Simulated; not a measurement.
# HgC4F6, a composed functional: a self-consistent calculation at fixed positions

Program: an electronic-structure code (development build), plane waves with its own PAW datasets. The cell is strained, with displaced atoms. It was generated, and needn't be a real material.

## Input

Lengths are in Å, energies in eV and positions fractional. Keys for the starting density, mixing and convergence are left out.

```yaml
crystal:
  lattice:
    - [4.938115, -0.026648, -0.030907]
    - [-1.71482, 5.479013, 0.077381]
    - [-2.129915, -2.254034, 5.523943]
  atoms:
    - { symbol: Hg, position: [0.010695, 0.002535, 0.002152] }
    - { symbol: C, position: [0.219772, 0.138325, 0.815005] }
    - { symbol: C, position: [0.78525, 0.865454, 0.189144] }
    - { symbol: F, position: [0.386421, 0.008145, 0.741854] }
    - { symbol: F, position: [0.60867, 0.986539, 0.25104] }
    - { symbol: C, position: [0.194057, 0.325366, 0.732339] }
    - { symbol: C, position: [0.813353, 0.677356, 0.26428] }
    - { symbol: F, position: [0.323291, 0.407736, 0.614974] }
    - { symbol: F, position: [0.679239, 0.596032, 0.380953] }
    - { symbol: F, position: [0.033592, 0.463752, 0.785673] }
    - { symbol: F, position: [0.975956, 0.54467, 0.219311] }
kpoints:
  mp_grid: { grid: [4, 4, 3], shift: [0.0, 0.0, 0.0] }
magnetization:
  spin_polarized: false
scf:
  occupations: { method: fermi_dirac }
  lower_state_search: "off"
hamiltonian:
  pseudopotentials: { kind: paw }
  xc:
    exchange: { pbe: { weight: 1.0, kappa: 0.902, mu: 0.1698 } }
    correlation: pbesol
basis:
  ecutwfc: 420
```

## Result

- Free energy: -19571.0006 eV per cell, -1779.1819 eV per atom (its zero depends on the PAW datasets)
- Energy extrapolated to zero smearing: -19571.0006 eV per cell
- Valence electrons: 78
- k-points at the start of the run: 26
- Spin: not polarised

Electrons near each atom are the smooth valence density's integral over a sphere (radii in Å: Hg 1.40, C 1.06, F 0.96). The spheres may overlap, only waves up to 11 Å⁻¹ are summed, and the values aren't ionic charges.

| Atom | Electrons |
|---|---|
| Hg 1 | 18.95 |
| C 2 | 4.82 |
| C 3 | 4.88 |
| F 4 | 6.80 |
| F 5 | 6.82 |
| C 6 | 5.95 |
| C 7 | 6.07 |
| F 8 | 6.99 |
| F 9 | 6.99 |
| F 10 | 6.84 |
| F 11 | 6.87 |

Long-wave Fourier components of the smooth valence density, as its integral over the cell times exp(-iG·r), in electrons:

| h k l | d, Å | Re | Im |
|---|---|---|---|
| 0 0 1 | 5.538 | 11.8 | -0.44 |
| 0 1 0 | 5.084 | 8.05 | 0.38 |
| 0 1 -1 | 4.710 | 4.43 | 0.04 |
| 1 0 -1 | 4.428 | -5.55 | -0.53 |
| 1 -1 0 | 4.226 | 15.1 | -0.78 |
| 1 0 0 | 4.223 | 16.0 | -1.55 |
| 1 -1 -1 | 3.601 | 8.43 | -0.34 |
| 0 1 1 | 3.202 | 33.8 | -0.49 |
| 1 -1 1 | 3.161 | 3.74 | -0.80 |
| 1 1 -1 | 3.128 | 8.02 | -1.06 |
| 1 0 -2 | 3.000 | 14.9 | -1.07 |
| 0 1 -2 | 2.927 | 12.9 | 0.15 |
| 1 0 1 | 2.813 | 39.8 | -0.99 |
| 0 0 2 | 2.769 | -13.5 | -0.45 |

This state isn't known to be the ground state.
